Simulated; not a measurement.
# Lu3Sn4Li4Tl4Se4, r2SCAN: a self-consistent calculation at fixed positions

Program: an electronic-structure code (development build), plane waves with its own PAW datasets. The cell is a stack of two films. It was generated, and needn't be a real material.

## Input

Lengths are in Å, energies in eV and positions fractional. Keys for the starting density, mixing and convergence are left out.

```yaml
crystal:
  lattice:
    - [6.721783, -0.050274, -0.022839]
    - [2.678417, -7.0149, -0.033525]
    - [-0.034713, 0.035789, 10.288547]
  atoms:
    - { symbol: Lu, position: [0.382899, 0.680488, 0.442808] }
    - { symbol: Lu, position: [0.759085, 0.932452, 0.382443] }
    - { symbol: Lu, position: [0.074705, 0.283583, 0.017491] }
    - { symbol: Sn, position: [0.102586, 0.612629, 0.217607] }
    - { symbol: Sn, position: [0.722365, 0.611368, 0.208232] }
    - { symbol: Sn, position: [0.659873, 0.137536, 0.070182] }
    - { symbol: Sn, position: [0.183979, 0.078775, 0.343621] }
    - { symbol: Li, position: [0.058124, 0.922745, 0.122877] }
    - { symbol: Li, position: [0.450306, 0.907742, 0.128257] }
    - { symbol: Li, position: [0.764831, 0.298493, 0.282054] }
    - { symbol: Li, position: [0.375483, 0.299392, 0.28295] }
    - { symbol: Tl, position: [0.151883, 0.947478, 0.617604] }
    - { symbol: Tl, position: [0.366382, 0.162519, 0.837864] }
    - { symbol: Tl, position: [0.882951, 0.653602, 0.836875] }
    - { symbol: Tl, position: [0.653845, 0.450975, 0.621251] }
    - { symbol: Se, position: [0.695373, 0.83007, 0.646104] }
    - { symbol: Se, position: [0.266918, 0.687367, 0.868502] }
    - { symbol: Se, position: [0.839824, 0.259299, 0.799875] }
    - { symbol: Se, position: [0.257299, 0.415953, 0.588952] }
kpoints:
  mp_grid: { grid: [3, 3, 2], shift: [0.0, 0.0, 0.5] }
magnetization:
  spin_polarized: false
scf:
  occupations: { method: fermi_dirac, width: 0.0328 }
  lower_state_search: "off"
hamiltonian:
  pseudopotentials: { kind: paw }
  xc: r2scan
basis:
  ecutwfc: 500
```

## Result

- Free energy: -136953.8925 eV per cell, -7208.0996 eV per atom (its zero depends on the PAW datasets)
- Energy extrapolated to zero smearing: -136953.8774 eV per cell
- Valence electrons: 259
- k-points at the start of the run: 9
- Spin: not polarised

Electrons near each atom are the smooth valence density's integral over a sphere (radii in Å: Lu 1.40, Sn 1.40, Li 1.40, Tl 1.40, Se 1.40). The spheres may overlap, only waves up to 11 Å⁻¹ are summed, and the values aren't ionic charges.

| Atom | Electrons |
|---|---|
| Lu 1 | 22.93 |
| Lu 2 | 22.71 |
| Lu 3 | 22.85 |
| Sn 4 | 12.44 |
| Sn 5 | 12.44 |
| Sn 6 | 12.24 |
| Sn 7 | 12.31 |
| Li 8 | 2.89 |
| Li 9 | 2.82 |
| Li 10 | 2.95 |
| Li 11 | 2.91 |
| Tl 12 | 11.30 |
| Tl 13 | 11.32 |
| Tl 14 | 11.40 |
| Tl 15 | 11.49 |
| Se 16 | 15.11 |
| Se 17 | 14.85 |
| Se 18 | 15.16 |
| Se 19 | 14.92 |

Long-wave Fourier components of the smooth valence density, as its integral over the cell times exp(-iG·r), in electrons:

| h k l | d, Å | Re | Im |
|---|---|---|---|
| 0 0 1 | 10.288 | -15.1 | 4.68 |
| 0 1 0 | 6.995 | -3.61 | 10.5 |
| 1 0 0 | 6.262 | 10.6 | -3.81 |
| 1 1 0 | 5.838 | -4.53 | -2.50 |
| 0 1 -1 | 5.803 | -20.4 | -30.6 |
| 0 1 1 | 5.766 | 3.72 | -55.1 |
| 1 0 -1 | 5.358 | 27.8 | 2.14 |
| 1 0 1 | 5.340 | 35.5 | -0.82 |
| 0 0 2 | 5.144 | -0.73 | 13.3 |
| 1 1 -1 | 5.098 | -26.6 | -15.1 |
| 1 1 1 | 5.057 | -13.4 | -3.87 |
| 0 1 -2 | 4.158 | 17.0 | -29.7 |
| 0 1 2 | 4.130 | -13.0 | 5.88 |
| 1 -1 0 | 3.998 | 5.00 | 39.2 |

This state isn't known to be the ground state.
